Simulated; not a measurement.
# Nb4VSr2O9, PBE +U: a self-consistent calculation at fixed positions

Program: an electronic-structure code (development build), plane waves with its own PAW datasets. The cell is a crystal's, with a point defect. It was generated, and needn't be a real material.

## Input

Lengths are in Å, energies in eV and positions fractional. Keys for the starting density, mixing and convergence are left out.

```yaml
crystal:
  lattice:
    - [4.228269, -0.081947, 0.013654]
    - [-0.081947, 4.158867, -0.103789]
    - [0.039714, -0.301875, 12.075416]
  atoms:
    - { symbol: Nb, position: [0.017077, 0.534048, 0.501867], spin: 1.0 }
    - { symbol: Nb, position: [0.498778, 0.000429, 0.52101], spin: 1.0 }
    - { symbol: Nb, position: [0.502008, 0.461441, 0.340331], spin: 1.0 }
    - { symbol: Nb, position: [0.51748, 0.498667, 0.659866], spin: 1.0 }
    - { symbol: V, position: [0.485339, 0.531268, 0.005548], spin: -2.0 }
    - { symbol: Sr, position: [0.024106, 0.973053, 0.169994] }
    - { symbol: Sr, position: [0.001755, 0.991646, 0.826442] }
    - { symbol: O, position: [0.014139, 0.00057, 0.499009] }
    - { symbol: O, position: [0.956919, 0.481977, 0.313598] }
    - { symbol: O, position: [0.47795, 0.035673, 0.327054] }
    - { symbol: O, position: [0.020599, 0.523079, 0.65551] }
    - { symbol: O, position: [0.468164, 0.945417, 0.682193] }
    - { symbol: O, position: [0.539322, 0.488971, 0.157873] }
    - { symbol: O, position: [0.483653, 0.529865, 0.861082] }
    - { symbol: O, position: [0.007445, 0.516033, 0.99163] }
    - { symbol: O, position: [0.551724, 0.060572, 0.003194] }
kpoints:
  mp_grid: { grid: [4, 4, 2], shift: [0.0, 0.0, 0.5] }
magnetization:
  spin_polarized: true
scf:
  occupations: { method: fermi_dirac }
hamiltonian:
  pseudopotentials: { kind: paw }
  xc: pbe
  hubbard:
    projectors: all-electron-ortho-atomic
    sites: [{ species: V, l: d, u_eff: 2.22 }]
basis:
  ecutwfc: 420
```

## Result

- Free energy: -33327.3568 eV per cell, -2082.9598 eV per atom (its zero depends on the PAW datasets)
- Energy extrapolated to zero smearing: -33327.2782 eV per cell
- Valence electrons: 139
- k-points at the start of the run: 16
- Spin: collinear
- Total spin moment of the cell: about -0.7 μB

Electrons near each atom are the smooth valence density's integral over a sphere (radii in Å: Nb 1.40, V 1.40, Sr 1.40, O 0.95). The spheres may overlap, only waves up to 11 Å⁻¹ are summed, and the values aren't ionic charges. The spin moments are the program's own, from other spheres that don't overlap.

| Atom | Electrons | Spin moment, μB |
|---|---|---|
| Nb 1 | 12.16 | 0.00 |
| Nb 2 | 11.92 | 0.00 |
| Nb 3 | 12.06 | 0.00 |
| Nb 4 | 11.92 | 0.00 |
| V 5 | 13.10 | -0.62 |
| Sr 6 | 7.98 | 0.00 |
| Sr 7 | 7.96 | 0.00 |
| O 8 | 5.83 | 0.00 |
| O 9 | 5.72 | 0.00 |
| O 10 | 5.82 | 0.00 |
| O 11 | 5.85 | 0.00 |
| O 12 | 5.85 | 0.00 |
| O 13 | 5.67 | 0.03 |
| O 14 | 5.70 | 0.03 |
| O 15 | 5.59 | 0.02 |
| O 16 | 5.60 | 0.04 |

Eigenvalues of the Hubbard occupation matrices (spin up; spin down):

- V 5 3d: 0.14 0.21 0.22 0.28 0.34; 0.26 0.26 0.32 0.37 0.85

Long-wave Fourier components of the smooth valence density, as its integral over the cell times exp(-iG·r), in electrons:

| h k l | d, Å | Re | Im |
|---|---|---|---|
| 0 0 1 | 12.064 | -14.3 | 0.77 |
| 0 0 2 | 6.032 | 15.8 | -4.04 |
| 1 0 0 | 4.226 | -20.5 | -1.18 |
| 0 1 0 | 4.153 | -20.8 | 2.93 |
| 0 0 3 | 4.021 | 12.9 | 6.61 |
| 1 0 1 | 3.994 | -3.24 | 1.36 |
| 0 1 -1 | 3.988 | 0.58 | -1.25 |
| 1 0 -1 | 3.982 | -7.59 | 2.39 |
| 0 1 1 | 3.868 | -11.2 | 2.16 |
| 0 1 -2 | 3.503 | -6.05 | 2.35 |
| 1 0 2 | 3.469 | 0.10 | 0.52 |
| 1 0 -2 | 3.453 | 0.19 | -2.09 |
| 0 1 2 | 3.344 | 2.26 | 1.33 |
| 1 -1 0 | 3.021 | 3.21 | -5.57 |

This state isn't known to be the ground state.
